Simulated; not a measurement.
# Y2C2O8, a composed functional: a self-consistent calculation at fixed positions

Program: an electronic-structure code (development build), plane waves with its own PAW datasets. The cell is a known structure type with other elements put in, then strained and with its atoms displaced. It was generated, and needn't be a real material.

## Input

Lengths are in Å, energies in eV and positions fractional. Keys for the starting density, mixing and convergence are left out.

```yaml
crystal:
  lattice:
    - [-3.260696, 3.27325, 2.966532]
    - [3.277096, -3.148271, 2.842333]
    - [3.280877, 3.168452, -2.823575]
  atoms:
    - { symbol: "Y", position: [0.901707, 0.148081, 0.736986] }
    - { symbol: "Y", position: [0.138409, 0.863019, 0.248398] }
    - { symbol: C, position: [0.625273, 0.389539, 0.264266] }
    - { symbol: C, position: [0.355244, 0.621841, 0.753092] }
    - { symbol: O, position: [0.265159, 0.197203, 0.089795] }
    - { symbol: O, position: [0.2318, 0.647129, 0.917268] }
    - { symbol: O, position: [0.648826, 0.201411, 0.405836] }
    - { symbol: O, position: [0.214772, 0.307152, 0.568182] }
    - { symbol: O, position: [0.678023, 0.774398, 0.902053] }
    - { symbol: O, position: [0.789755, 0.742292, 0.440627] }
    - { symbol: O, position: [0.328753, 0.795866, 0.578185] }
    - { symbol: O, position: [0.787707, 0.360662, 0.075406] }
kpoints:
  mp_grid: { grid: [4, 4, 4], shift: [0.0, 0.0, 0.5] }
magnetization:
  spin_polarized: false
scf:
  occupations: { method: fermi_dirac }
  lower_state_search: "off"
hamiltonian:
  pseudopotentials: { kind: paw }
  xc: { exchange: r2scan, correlation: pbesol }
basis:
  ecutwfc: 500
```

## Result

- Free energy: -12798.0599 eV per cell, -1066.5050 eV per atom (its zero depends on the PAW datasets)
- Energy extrapolated to zero smearing: -12797.9281 eV per cell
- Valence electrons: 78
- k-points at the start of the run: 32
- Spin: not polarised

Electrons near each atom are the smooth valence density's integral over a sphere (radii in Å: Y 1.40, C 1.06, O 0.95). The spheres may overlap, only waves up to 11 Å⁻¹ are summed, and the values aren't ionic charges.

| Atom | Electrons |
|---|---|
| Y 1 | 9.40 |
| Y 2 | 9.35 |
| C 3 | 4.28 |
| C 4 | 5.51 |
| O 5 | 5.77 |
| O 6 | 6.12 |
| O 7 | 5.89 |
| O 8 | 5.89 |
| O 9 | 5.77 |
| O 10 | 5.77 |
| O 11 | 5.82 |
| O 12 | 5.71 |

Long-wave Fourier components of the smooth valence density, as its integral over the cell times exp(-iG·r), in electrons:

| h k l | d, Å | Re | Im |
|---|---|---|---|
| 0 0 1 | 4.608 | -1.48 | 0.24 |
| 1 -1 0 | 4.580 | -1.93 | 1.99 |
| 1 0 0 | 4.407 | 3.02 | -2.71 |
| 0 1 0 | 4.358 | 2.08 | 0.53 |
| 1 0 -1 | 4.335 | -0.65 | -1.42 |
| 0 1 -1 | 4.220 | -1.42 | 1.72 |
| 1 -1 -1 | 3.279 | 22.6 | -0.98 |
| 1 -1 1 | 3.219 | -23.4 | 0.59 |
| 1 1 -1 | 2.902 | -0.98 | -3.68 |
| 0 1 1 | 2.641 | -6.88 | -1.28 |
| 1 0 1 | 2.636 | 3.73 | -0.20 |
| 2 -1 -1 | 2.620 | -0.90 | -4.53 |
| 2 -1 0 | 2.620 | 3.98 | 1.48 |
| 1 -2 0 | 2.589 | 2.85 | -0.84 |

This state isn't known to be the ground state.
